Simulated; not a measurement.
# Mg4Ti4O12, PBE: a self-consistent calculation at fixed positions

Program: an electronic-structure code (development build), plane waves with its own PAW datasets. The cell matches entry 9010587 of the Crystallography Open Database, at 0.979 times its volume per atom.

## Input

Lengths are in Å, energies in eV and positions fractional. Keys for the starting density, mixing and convergence are left out.

```yaml
crystal:
  lattice:
    - [0.0, 2.89913078, 9.20433408]
    - [5.02145403, 0.0, 0.0]
    - [0.0, -2.89914071, 4.60216704]
  atoms:
    - { symbol: Mg, position: [0.35986, 0.0, 0.35986] }
    - { symbol: Mg, position: [0.85986, 0.5, 0.35986] }
    - { symbol: Mg, position: [0.14014, 0.5, 0.64014] }
    - { symbol: Mg, position: [0.64014, 0.0, 0.64014] }
    - { symbol: Ti, position: [0.1459, 0.0, 0.1459] }
    - { symbol: Ti, position: [0.6459, 0.5, 0.1459] }
    - { symbol: Ti, position: [0.3541, 0.5, 0.8541] }
    - { symbol: Ti, position: [0.8541, 0.0, 0.8541] }
    - { symbol: O, position: [0.256455, 0.308445, 0.22434] }
    - { symbol: O, position: [0.756455, 0.808445, 0.22434] }
    - { symbol: O, position: [0.39462, 0.82972, 0.94801] }
    - { symbol: O, position: [0.89462, 0.32972, 0.94801] }
    - { symbol: O, position: [0.086175, 0.861835, 0.5649] }
    - { symbol: O, position: [0.586175, 0.361835, 0.5649] }
    - { symbol: O, position: [0.243545, 0.191555, 0.77566] }
    - { symbol: O, position: [0.743545, 0.691555, 0.77566] }
    - { symbol: O, position: [0.10538, 0.67028, 0.05199] }
    - { symbol: O, position: [0.60538, 0.17028, 0.05199] }
    - { symbol: O, position: [0.413825, 0.638165, 0.4351] }
    - { symbol: O, position: [0.913825, 0.138165, 0.4351] }
kpoints:
  mp_grid: { grid: [3, 4, 4], shift: [0.0, 0.0, 0.5] }
magnetization:
  spin_polarized: true
scf:
  occupations: { method: fermi_dirac }
hamiltonian:
  pseudopotentials: { kind: paw }
  xc: pbe
basis:
  ecutwfc: 420
```

## Result

- Free energy: -24532.1536 eV per cell, -1226.6077 eV per atom (its zero depends on the PAW datasets)
- Energy extrapolated to zero smearing: -24532.1536 eV per cell
- Valence electrons: 160
- k-points at the start of the run: 24
- Spin: collinear, with every site's spin moment under 0.01 μB

Electrons near each atom are the smooth valence density's integral over a sphere (radii in Å: Mg 1.40, Ti 1.40, O 0.95). The spheres may overlap, only waves up to 11 Å⁻¹ are summed, and the values aren't ionic charges.

| Atom | Electrons |
|---|---|
| Mg 1 | 9.68 |
| Mg 2 | 9.68 |
| Mg 3 | 9.68 |
| Mg 4 | 9.68 |
| Ti 5 | 12.27 |
| Ti 6 | 12.27 |
| Ti 7 | 12.27 |
| Ti 8 | 12.27 |
| O 9 | 5.80 |
| O 10 | 5.80 |
| O 11 | 5.80 |
| O 12 | 5.80 |
| O 13 | 5.80 |
| O 14 | 5.80 |
| O 15 | 5.80 |
| O 16 | 5.80 |
| O 17 | 5.80 |
| O 18 | 5.80 |
| O 19 | 5.80 |
| O 20 | 5.80 |

Long-wave Fourier components of the smooth valence density, as its integral over the cell times exp(-iG·r), in electrons:

| h k l | d, Å | Re | Im |
|---|---|---|---|
| 2 0 1 | 4.602 | -10.3 | 0.00 |
| 0 0 1 | 4.148 | 5.00 | 0.00 |
| 1 1 0 | 4.148 | 5.00 | 0.00 |
| 1 -1 0 | 4.148 | 5.00 | 0.00 |
| 1 1 1 | 3.679 | -20.0 | 0.00 |
| 1 -1 1 | 3.679 | -20.0 | 0.00 |
| 2 0 0 | 3.679 | -20.0 | 0.00 |
| 2 0 2 | 2.704 | -43.7 | 0.00 |
| 3 1 1 | 2.704 | -43.7 | 0.00 |
| 3 -1 1 | 2.704 | -43.7 | 0.00 |
| 0 2 0 | 2.511 | 27.8 | 0.00 |
| 1 1 -1 | 2.511 | 27.8 | 0.00 |
| 1 -1 -1 | 2.511 | 27.8 | 0.00 |
| 3 1 2 | 2.331 | 2.62 | 0.00 |

This state isn't known to be the ground state.
